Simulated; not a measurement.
# PrAs, r2SCAN: a self-consistent calculation at fixed positions

Program: an electronic-structure code (development build), plane waves with its own PAW datasets. The cell is a known structure type with other elements put in, at an estimated volume. It was generated, and needn't be a real material.

## Input

Lengths are in Å, energies in eV and positions fractional. Keys for the starting density, mixing and convergence are left out.

```yaml
crystal:
  lattice:
    - [0.0, 2.983834, 2.983834]
    - [2.983834, 0.0, 2.983834]
    - [2.983834, 2.983834, 0.0]
  atoms:
    - { symbol: Pr, position: [0.0, 0.0, 0.0] }
    - { symbol: As, position: [0.5, 0.5, 0.5] }
kpoints:
  mp_grid: { grid: [5, 5, 5], shift: [0.0, 0.0, 0.0] }
magnetization:
  spin_polarized: false
scf:
  occupations: { method: fermi_dirac }
hamiltonian:
  pseudopotentials: { kind: paw }
  xc: r2scan
basis:
  ecutwfc: 500
```

## Result

- Free energy: -11815.3940 eV per cell, -5907.6970 eV per atom (its zero depends on the PAW datasets)
- Energy extrapolated to zero smearing: -11815.2324 eV per cell
- Valence electrons: 28
- k-points at the start of the run: 63 (the crystal's symmetry wasn't imposed)
- Spin: not polarised

Electrons near each atom are the smooth valence density's integral over a sphere (radii in Å: Pr 1.40, As 1.40). The spheres may overlap, only waves up to 11 Å⁻¹ are summed, and the values aren't ionic charges.

| Atom | Electrons |
|---|---|
| Pr 1 | 10.36 |
| As 2 | 14.28 |

Long-wave Fourier components of the smooth valence density, as its integral over the cell times exp(-iG·r), in electrons:

| h k l | d, Å | Re | Im |
|---|---|---|---|
| 0 0 1 | 3.445 | -4.43 | 0.00 |
| 0 1 0 | 3.445 | -4.43 | 0.00 |
| 1 0 0 | 3.445 | -4.43 | 0.00 |
| 1 1 1 | 3.445 | -4.42 | 0.00 |
| 0 1 1 | 2.984 | 15.6 | 0.00 |
| 1 0 1 | 2.984 | 15.6 | 0.00 |
| 1 1 0 | 2.984 | 15.6 | 0.00 |
| 0 1 -1 | 2.110 | 10.3 | 0.00 |
| 1 0 -1 | 2.110 | 10.3 | 0.00 |
| 1 1 2 | 2.110 | 10.3 | 0.00 |
| 1 2 1 | 2.110 | 10.3 | 0.00 |
| 1 -1 0 | 2.110 | 10.3 | 0.00 |
| 2 1 1 | 2.110 | 10.3 | 0.00 |
| 0 1 2 | 1.799 | -4.62 | 0.00 |

This state isn't known to be the ground state.
